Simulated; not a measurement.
# H2Nb, a composed functional: a self-consistent calculation at fixed positions

Program: an electronic-structure code (development build), plane waves with its own PAW datasets. The cell is a known structure type with other elements put in, then strained and with its atoms displaced. It was generated, and needn't be a real material.

## Input

Lengths are in Å, energies in eV and positions fractional. Keys for the starting density, mixing and convergence are left out.

```yaml
crystal:
  lattice:
    - [-1.645358, 1.625119, 2.017503]
    - [1.651151, -1.645934, 2.038724]
    - [1.656342, 1.656918, -2.034104]
  atoms:
    - { symbol: H, position: [0.731088, 0.228169, 0.46323] }
    - { symbol: H, position: [0.231156, 0.746249, 0.473677] }
    - { symbol: Nb, position: [0.976768, 0.970053, 0.969515] }
kpoints:
  mp_grid: { grid: [4, 4, 5], shift: [0, 0, 0] }
magnetization:
  spin_polarized: false
scf:
  occupations: { method: fermi_dirac }
hamiltonian:
  pseudopotentials: { kind: paw }
  xc:
    exchange: hjs_pbesol
    correlation: pbesol
    exx: { coeff: 0.216, omega: 0.23 }
basis:
  ecutwfc: 420
```

## Result

The hybrid ran on the mesh above. Its free energy and density were then corrected to a 7×7×8 mesh, by adding the change that a PBEsol run showed between the two meshes.

- Free energy: -4543.0646 eV per cell, -1514.3549 eV per atom (its zero depends on the PAW datasets)
- Valence electrons: 15
- k-points at the start of the run: 42
- Spin: not polarised

Electrons near each atom are the smooth valence density's integral over a sphere (radii in Å: H 0.66, Nb 1.40). The spheres may overlap, only waves up to 11 Å⁻¹ are summed, and the values aren't ionic charges.

| Atom | Electrons |
|---|---|
| H 1 | 0.78 |
| H 2 | 0.78 |
| Nb 3 | 11.66 |

Long-wave Fourier components of the smooth valence density, as its integral over the cell times exp(-iG·r), in electrons:

| h k l | d, Å | Re | Im |
|---|---|---|---|
| 0 1 0 | 2.567 | 5.51 | 1.05 |
| 0 1 -1 | 2.564 | 5.51 | -0.01 |
| 1 0 -1 | 2.560 | 5.48 | -0.25 |
| 1 0 0 | 2.539 | 5.39 | 0.79 |
| 0 0 1 | 2.337 | 3.71 | 0.71 |
| 1 -1 0 | 2.322 | 3.73 | -0.25 |
| 1 1 -1 | 2.028 | 2.85 | 0.54 |
| 1 -1 -1 | 1.654 | 2.95 | -0.65 |
| 1 -1 1 | 1.641 | 2.91 | 0.50 |
| 1 1 -2 | 1.536 | 2.51 | -0.21 |
| 0 2 -1 | 1.534 | 2.50 | 0.33 |
| 1 1 0 | 1.528 | 2.38 | 0.74 |
| 2 0 -1 | 1.520 | 2.46 | 0.21 |
| 1 0 -2 | 1.392 | 1.35 | -0.33 |

This state isn't known to be the ground state.
